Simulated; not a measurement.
# Bi4Pt6S4, r2SCAN: a self-consistent calculation at fixed positions

Program: an electronic-structure code (development build), plane waves with its own PAW datasets. The cell is a known structure type with other elements put in, at an estimated volume, with no exact symmetry. It was generated, and needn't be a real material.

## Input

Lengths are in Å, energies in eV and positions fractional. Keys for the starting density, mixing and convergence are left out.

```yaml
crystal:
  lattice:
    - [-4.33266482, 4.56574379, 4.34989054]
    - [4.22355738, -4.50580595, 4.18084527]
    - [4.25612054, 4.42926168, -4.28995169]
  atoms:
    - { symbol: Bi, position: [0.494946, 0.991941, 0.487474] }
    - { symbol: Bi, position: [0.006244, 0.011876, 0.015284] }
    - { symbol: Bi, position: [0.004319, 0.492331, 0.489377] }
    - { symbol: Bi, position: [0.492963, 0.498507, 0.990603] }
    - { symbol: Pt, position: [0.263944, 0.533246, 0.307489] }
    - { symbol: Pt, position: [0.744922, 0.973446, 0.235122] }
    - { symbol: Pt, position: [0.28753, 0.247679, 0.54521] }
    - { symbol: Pt, position: [0.210607, 0.746608, 0.962136] }
    - { symbol: Pt, position: [0.546945, 0.289819, 0.246897] }
    - { symbol: Pt, position: [0.958729, 0.221848, 0.748461] }
    - { symbol: S, position: [0.936428, 0.508595, 0.998848] }
    - { symbol: S, position: [0.981705, 0.932909, 0.489626] }
    - { symbol: S, position: [0.554404, 0.550746, 0.546528] }
    - { symbol: S, position: [0.496084, 0.010086, 0.962133] }
kpoints:
  mp_grid: { grid: [3, 3, 3], shift: [0.0, 0.5, 0.0] }
magnetization:
  spin_polarized: false
scf:
  occupations: { method: methfessel_paxton, width: 0.0268 }
  lower_state_search: "off"
hamiltonian:
  pseudopotentials: { kind: paw }
  xc: r2scan
basis:
  ecutwfc: 500
```

## Result

- Free energy: -128492.0714 eV per cell, -9178.0051 eV per atom (its zero depends on the PAW datasets)
- Energy extrapolated to zero smearing: -128492.0713 eV per cell
- Valence electrons: 192
- k-points at the start of the run: 14
- Spin: not polarised

Electrons near each atom are the smooth valence density's integral over a sphere (radii in Å: Bi 1.40, Pt 1.40, S 1.32). The spheres may overlap, only waves up to 11 Å⁻¹ are summed, and the values aren't ionic charges.

| Atom | Electrons |
|---|---|
| Bi 1 | 12.70 |
| Bi 2 | 12.65 |
| Bi 3 | 12.71 |
| Bi 4 | 12.70 |
| Pt 5 | 16.99 |
| Pt 6 | 16.96 |
| Pt 7 | 16.98 |
| Pt 8 | 17.01 |
| Pt 9 | 17.16 |
| Pt 10 | 16.94 |
| S 11 | 5.32 |
| S 12 | 5.36 |
| S 13 | 5.45 |
| S 14 | 5.55 |

Long-wave Fourier components of the smooth valence density, as its integral over the cell times exp(-iG·r), in electrons:

| h k l | d, Å | Re | Im |
|---|---|---|---|
| 1 0 0 | 6.230 | -1.68 | -19.8 |
| 1 -1 0 | 6.222 | -1.61 | 21.8 |
| 0 1 -1 | 6.147 | -0.27 | 21.8 |
| 0 0 1 | 6.116 | -3.69 | -22.3 |
| 1 0 -1 | 6.090 | -2.38 | -21.2 |
| 0 1 0 | 5.937 | -1.32 | -22.3 |
| 1 -1 1 | 4.497 | 2.45 | -4.01 |
| 1 1 -1 | 4.264 | 3.09 | -0.66 |
| 1 -1 -1 | 4.238 | 1.01 | -5.56 |
| 2 -1 0 | 3.656 | -10.4 | 24.4 |
| 1 -2 1 | 3.589 | -9.96 | -23.9 |
| 0 1 -2 | 3.580 | 11.9 | 32.1 |
| 1 0 1 | 3.580 | 12.5 | 27.3 |
| 2 0 -1 | 3.564 | 14.8 | -26.8 |

This state isn't known to be the ground state.
